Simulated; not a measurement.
# LuAl2Ge2, PBE: a self-consistent calculation at fixed positions

Program: an electronic-structure code (development build), plane waves with its own PAW datasets. The cell is a known structure type with other elements put in, then strained and with its atoms displaced. It was generated, and needn't be a real material.

## Input

Lengths are in Å, energies in eV and positions fractional. Keys for the starting density, mixing and convergence are left out.

```yaml
crystal:
  lattice:
    - [4.232159, 0.011668, 0.002448]
    - [-2.105975, 3.625436, 0.048492]
    - [0.003848, 0.090228, 6.637657]
  atoms:
    - { symbol: Lu, position: [0.008704, 0.00398, 0.997879] }
    - { symbol: Al, position: [0.345902, 0.675216, 0.62989] }
    - { symbol: Al, position: [0.635088, 0.299732, 0.351844] }
    - { symbol: Ge, position: [0.32136, 0.663687, 0.263564] }
    - { symbol: Ge, position: [0.657029, 0.342593, 0.753742] }
kpoints:
  mp_grid: { grid: [5, 5, 3], shift: [0.5, 0.0, 0.5] }
magnetization:
  spin_polarized: false
scf:
  occupations: { method: fermi_dirac }
  lower_state_search: "off"
hamiltonian:
  pseudopotentials: { kind: paw }
  xc: pbe
basis:
  ecutwfc: 420
```

## Result

- Free energy: -24398.9058 eV per cell, -4879.7812 eV per atom (its zero depends on the PAW datasets)
- Energy extrapolated to zero smearing: -24398.8804 eV per cell
- Valence electrons: 59
- k-points at the start of the run: 38
- Spin: not polarised

Electrons near each atom are the smooth valence density's integral over a sphere (radii in Å: Lu 1.40, Al 1.40, Ge 1.40). The spheres may overlap, only waves up to 11 Å⁻¹ are summed, and the values aren't ionic charges.

| Atom | Electrons |
|---|---|
| Lu 1 | 22.82 |
| Al 2 | 2.21 |
| Al 3 | 2.20 |
| Ge 4 | 13.32 |
| Ge 5 | 13.22 |

Long-wave Fourier components of the smooth valence density, as its integral over the cell times exp(-iG·r), in electrons:

| h k l | d, Å | Re | Im |
|---|---|---|---|
| 0 0 1 | 6.636 | 19.2 | 0.19 |
| 1 0 0 | 3.665 | 7.16 | -1.85 |
| 1 -1 0 | 3.648 | 7.90 | -1.45 |
| 0 1 0 | 3.630 | 6.79 | -0.30 |
| 0 0 2 | 3.318 | -2.57 | 2.70 |
| 1 0 1 | 3.228 | 1.80 | -0.81 |
| 0 1 1 | 3.222 | 34.6 | -1.60 |
| 1 -1 -1 | 3.214 | 1.70 | -3.37 |
| 1 0 -1 | 3.188 | 35.1 | 0.95 |
| 1 -1 1 | 3.179 | 35.2 | 0.29 |
| 0 1 -1 | 3.149 | 2.14 | -1.24 |
| 0 1 2 | 2.483 | 23.5 | -0.98 |
| 1 0 2 | 2.478 | 24.4 | -0.84 |
| 1 -1 -2 | 2.470 | 23.7 | 0.96 |

This state isn't known to be the ground state.
